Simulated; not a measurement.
# Mo2P2O10, PBE: a self-consistent calculation at fixed positions

Program: an electronic-structure code (development build), plane waves with its own PAW datasets. The cell is strained, with displaced atoms. It was generated, and needn't be a real material.

## Input

Lengths are in Å, energies in eV and positions fractional. Keys for the starting density, mixing and convergence are left out.

```yaml
crystal:
  lattice:
    - [3.616946, 3.519397, 0.066167]
    - [3.59893, -3.500903, 0.066929]
    - [3.256708, 0.00932, -6.151145]
  atoms:
    - { symbol: Mo, position: [0.740941, 0.257969, 0.501674] }
    - { symbol: Mo, position: [0.25552, 0.737499, 0.007451] }
    - { symbol: P, position: [0.850646, 0.623863, 0.775828] }
    - { symbol: P, position: [0.621589, 0.847714, 0.272671] }
    - { symbol: O, position: [0.066669, 0.413327, 0.268672] }
    - { symbol: O, position: [0.411894, 0.074098, 0.775368] }
    - { symbol: O, position: [0.90511, 0.879921, 0.589165] }
    - { symbol: O, position: [0.879791, 0.914997, 0.083823] }
    - { symbol: O, position: [0.091455, 0.558351, 0.859088] }
    - { symbol: O, position: [0.552874, 0.096087, 0.358791] }
    - { symbol: O, position: [0.797492, 0.373968, 0.727482] }
    - { symbol: O, position: [0.379899, 0.797447, 0.213399] }
    - { symbol: O, position: [0.551804, 0.549964, 0.949164] }
    - { symbol: O, position: [0.54086, 0.548873, 0.450533] }
kpoints:
  mp_grid: { grid: [4, 4, 3], shift: [0.5, 0.5, 0.5] }
magnetization:
  spin_polarized: false
scf:
  occupations: { method: fermi_dirac, width: 0.0817 }
  lower_state_search: "off"
hamiltonian:
  pseudopotentials: { kind: paw }
  xc: pbe
basis:
  ecutwfc: 420
```

## Result

- Free energy: -17096.2413 eV per cell, -1221.1601 eV per atom (its zero depends on the PAW datasets)
- Energy extrapolated to zero smearing: -17096.1460 eV per cell
- Valence electrons: 98
- k-points at the start of the run: 24
- Spin: not polarised

Electrons near each atom are the smooth valence density's integral over a sphere (radii in Å: Mo 1.40, P 1.39, O 0.95). The spheres may overlap, only waves up to 11 Å⁻¹ are summed, and the values aren't ionic charges.

| Atom | Electrons |
|---|---|
| Mo 1 | 13.86 |
| Mo 2 | 14.03 |
| P 3 | 10.83 |
| P 4 | 10.43 |
| O 5 | 5.73 |
| O 6 | 5.69 |
| O 7 | 6.01 |
| O 8 | 5.99 |
| O 9 | 6.00 |
| O 10 | 5.95 |
| O 11 | 6.08 |
| O 12 | 6.12 |
| O 13 | 6.06 |
| O 14 | 6.03 |

Long-wave Fourier components of the smooth valence density, as its integral over the cell times exp(-iG·r), in electrons:

| h k l | d, Å | Re | Im |
|---|---|---|---|
| 0 0 1 | 6.210 | 0.88 | -0.13 |
| 1 0 0 | 4.756 | -5.79 | 9.45 |
| 0 1 0 | 4.735 | -5.97 | 9.08 |
| 1 0 1 | 4.586 | -1.08 | -16.6 |
| 0 1 1 | 4.566 | 0.97 | 17.3 |
| 1 1 1 | 3.598 | -0.33 | -0.58 |
| 1 -1 0 | 3.510 | -20.7 | 0.24 |
| 1 0 -1 | 3.284 | 7.92 | -25.3 |
| 0 1 -1 | 3.277 | -7.39 | 25.2 |
| 1 1 0 | 3.220 | 12.0 | 1.63 |
| 1 0 2 | 3.120 | 1.44 | -5.79 |
| 0 1 2 | 3.113 | 3.77 | -5.48 |
| 0 0 2 | 3.105 | 4.80 | 5.44 |
| 1 -1 1 | 3.056 | 13.8 | 4.11 |

This state isn't known to be the ground state.
